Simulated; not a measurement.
# Se4HgHIn, PBE with spin-orbit coupling: a self-consistent calculation at fixed positions

Program: an electronic-structure code (development build), plane waves with its own PAW datasets. The cell is a crystal's, with a point defect. It was generated, and needn't be a real material.

## Input

Lengths are in Å, energies in eV and positions fractional. Keys for the starting density, mixing and convergence are left out.

```yaml
crystal:
  lattice:
    - [0.012631, 5.614928, -0.024954]
    - [5.569155, 0.012631, 0.027448]
    - [2.762797, 2.839322, -5.60388]
  atoms:
    - { symbol: Se, position: [0.375982, 0.405009, 0.730066] }
    - { symbol: Se, position: [0.598533, 0.091335, 0.266059] }
    - { symbol: Se, position: [0.893021, 0.845786, 0.73733] }
    - { symbol: Se, position: [0.138183, 0.646872, 0.245309] }
    - { symbol: Hg, position: [0.013492, 0.999674, 0.991791] }
    - { symbol: H, position: [0.746157, 0.270263, 0.496387] }
    - { symbol: In, position: [0.510117, 0.505124, 0.002854] }
kpoints:
  mp_grid: { grid: [4, 4, 3], shift: [0.0, 0.0, 0.0] }
magnetization:
  noncollinear: true
  spin_orbit: true
scf:
  occupations: { method: gaussian, width: 0.0204 }
hamiltonian:
  pseudopotentials: { kind: paw_fr }
  xc: pbe
basis:
  ecutwfc: 420
```

## Result

- Free energy: -41344.2295 eV per cell, -5906.3185 eV per atom (its zero depends on the PAW datasets)
- Energy extrapolated to zero smearing: -41344.2283 eV per cell
- Valence electrons: 98
- k-points at the start of the run: 26
- Spin: spinor wavefunctions, with every site's spin moment under 0.01 μB

Electrons near each atom are the smooth valence density's integral over a sphere (radii in Å: Se 1.40, Hg 1.40, H 0.66, In 1.40). The spheres may overlap, only waves up to 11 Å⁻¹ are summed, and the values aren't ionic charges.

| Atom | Electrons |
|---|---|
| Se 1 | 14.91 |
| Se 2 | 14.92 |
| Se 3 | 15.01 |
| Se 4 | 15.05 |
| Hg 5 | 18.87 |
| H 6 | 0.41 |
| In 7 | 11.80 |

Long-wave Fourier components of the smooth valence density, as its integral over the cell times exp(-iG·r), in electrons:

| h k l | d, Å | Re | Im |
|---|---|---|---|
| 0 0 1 | 5.605 | 23.1 | 0.60 |
| 1 0 1 | 5.038 | 6.58 | 2.19 |
| 0 1 0 | 5.007 | 5.85 | 6.65 |
| 1 0 0 | 5.002 | 4.89 | -3.54 |
| 0 1 1 | 4.968 | 5.61 | -3.35 |
| 1 1 1 | 3.963 | 22.7 | -1.42 |
| 1 -1 0 | 3.945 | 22.5 | -3.21 |
| 1 -1 1 | 3.247 | 21.6 | 43.8 |
| 1 1 0 | 3.237 | 21.5 | 42.3 |
| 1 1 2 | 3.235 | 25.2 | -45.7 |
| 1 -1 -1 | 3.206 | 19.0 | -46.3 |
| 1 0 2 | 3.124 | 3.19 | 2.79 |
| 0 1 -1 | 3.117 | 4.75 | 6.37 |
| 1 0 -1 | 3.098 | 7.57 | -5.04 |

This state isn't known to be the ground state.
